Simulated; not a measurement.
# Cr2Ni2, a composed functional: a self-consistent calculation at fixed positions

Program: an electronic-structure code (development build), plane waves with its own PAW datasets. The cell is disordered. It was generated, and needn't be a real material.

## Input

Lengths are in Å, energies in eV and positions fractional. Keys for the starting density, mixing and convergence are left out.

```yaml
crystal:
  lattice:
    - [2.98433, 0.062816, 0.305411]
    - [0.518803, 3.382246, 0.156023]
    - [-0.697841, 1.048488, 4.923608]
  atoms:
    - { symbol: Cr, position: [0.007107, 0.587345, 0.826454] }
    - { symbol: Cr, position: [0.778792, 0.781117, 0.384549] }
    - { symbol: Ni, position: [0.456831, 0.996492, 0.953974] }
    - { symbol: Ni, position: [0.329101, 0.371992, 0.257007] }
kpoints:
  mp_grid: { grid: [6, 6, 4], shift: [0.5, 0.0, 0.0] }
magnetization:
  spin_polarized: false
scf:
  occupations: { method: gaussian, width: 0.0345 }
  lower_state_search: "off"
hamiltonian:
  pseudopotentials: { kind: paw }
  xc: { exchange: slater, correlation: lyp }
basis:
  ecutwfc: 420
```

## Result

- Free energy: -18079.5679 eV per cell, -4519.8920 eV per atom (its zero depends on the PAW datasets)
- Energy extrapolated to zero smearing: -18079.5661 eV per cell
- Valence electrons: 64
- k-points at the start of the run: 72
- Spin: not polarised

Electrons near each atom are the smooth valence density's integral over a sphere (radii in Å: Cr 1.40, Ni 1.38). The spheres may overlap, only waves up to 11 Å⁻¹ are summed, and the values aren't ionic charges.

| Atom | Electrons |
|---|---|
| Cr 1 | 13.94 |
| Cr 2 | 13.94 |
| Ni 3 | 18.35 |
| Ni 4 | 18.35 |

Long-wave Fourier components of the smooth valence density, as its integral over the cell times exp(-iG·r), in electrons:

| h k l | d, Å | Re | Im |
|---|---|---|---|
| 0 0 1 | 4.935 | 11.3 | -8.79 |
| 0 1 0 | 3.276 | -2.21 | 5.04 |
| 0 1 1 | 3.087 | 0.27 | 1.07 |
| 1 0 0 | 2.945 | -8.50 | -6.76 |
| 1 0 -1 | 2.619 | -4.38 | -18.3 |
| 0 1 -1 | 2.473 | 15.0 | -8.11 |
| 0 0 2 | 2.467 | -5.55 | 22.2 |
| 1 0 1 | 2.448 | -12.5 | -0.12 |
| 1 1 0 | 2.430 | -29.2 | 15.4 |
| 1 1 1 | 2.284 | 1.95 | -4.33 |
| 0 1 2 | 2.243 | 11.4 | 8.82 |
| 1 1 -1 | 2.089 | -17.0 | -3.06 |
| 1 -1 0 | 2.010 | 0.77 | -2.89 |
| 1 -1 -1 | 2.005 | -24.1 | 18.3 |

This state isn't known to be the ground state.
